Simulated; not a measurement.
# CH4, r2SCAN: a self-consistent calculation at fixed positions

Program: an electronic-structure code (development build), plane waves with its own PAW datasets. The system is an isolated atom, molecule or cluster in a periodic box.

## Input

Lengths are in Å, energies in eV and positions fractional. Keys for the starting density, mixing and convergence are left out.

```yaml
crystal:
  lattice:
    - [12.073502, 0.0, 0.0]
    - [0.0, 12.030973, 0.0]
    - [0.0, 0.0, 11.94925]
  atoms:
    - { symbol: C, position: [0.511077732, 0.51075628, 0.476615714] }
    - { symbol: H, position: [0.526339943, 0.500710251, 0.565870479] }
    - { symbol: H, position: [0.534425939, 0.431180599, 0.434129521] }
    - { symbol: H, position: [0.429661788, 0.529358129, 0.461664208] }
    - { symbol: H, position: [0.570338212, 0.568819401, 0.444448628] }
kpoints:
  mp_grid: { grid: [1, 1, 1], shift: [0.0, 0.0, 0.0] }
magnetization:
  spin_polarized: false
scf:
  occupations: { method: gaussian, width: 0.0127 }
  lower_state_search: "off"
hamiltonian:
  pseudopotentials: { kind: paw }
  xc: r2scan
basis:
  ecutwfc: 500
```

## Result

- Free energy: -316.5659 eV per cell, -63.3132 eV per atom (its zero depends on the PAW datasets)
- Energy extrapolated to zero smearing: -316.5659 eV per cell
- Valence electrons: 8
- k-points at the start of the run: 1
- Spin: not polarised

Electrons near each atom are the smooth valence density's integral over a sphere (radii in Å: C 1.06, H 0.66). The spheres may overlap, only waves up to 11 Å⁻¹ are summed, and the values aren't ionic charges.

| Atom | Electrons |
|---|---|
| C 1 | 4.67 |
| H 2 | 0.88 |
| H 3 | 0.84 |
| H 4 | 0.96 |
| H 5 | 0.90 |

Long-wave Fourier components of the smooth valence density, as its integral over the cell times exp(-iG·r), in electrons:

| h k l | d, Å | Re | Im |
|---|---|---|---|
| 1 0 0 | 12.073 | -7.55 | 0.64 |
| 0 1 0 | 12.031 | -7.56 | 0.44 |
| 0 0 1 | 11.949 | -7.48 | -1.13 |
| 1 1 0 | 8.522 | 7.11 | -0.96 |
| 1 -1 0 | 8.522 | 7.17 | -0.18 |
| 1 0 1 | 8.493 | 7.15 | 0.47 |
| 1 0 -1 | 8.493 | 6.96 | -1.62 |
| 0 1 1 | 8.478 | 7.12 | 0.60 |
| 0 1 -1 | 8.478 | 7.02 | -1.46 |
| 1 1 1 | 6.938 | -6.77 | -0.05 |
| 1 1 -1 | 6.938 | -6.53 | 1.84 |
| 1 -1 1 | 6.938 | -6.74 | -0.82 |
| 1 -1 -1 | 6.938 | -6.67 | 1.10 |
| 2 0 0 | 6.037 | 6.33 | -1.14 |

This state isn't known to be the ground state.
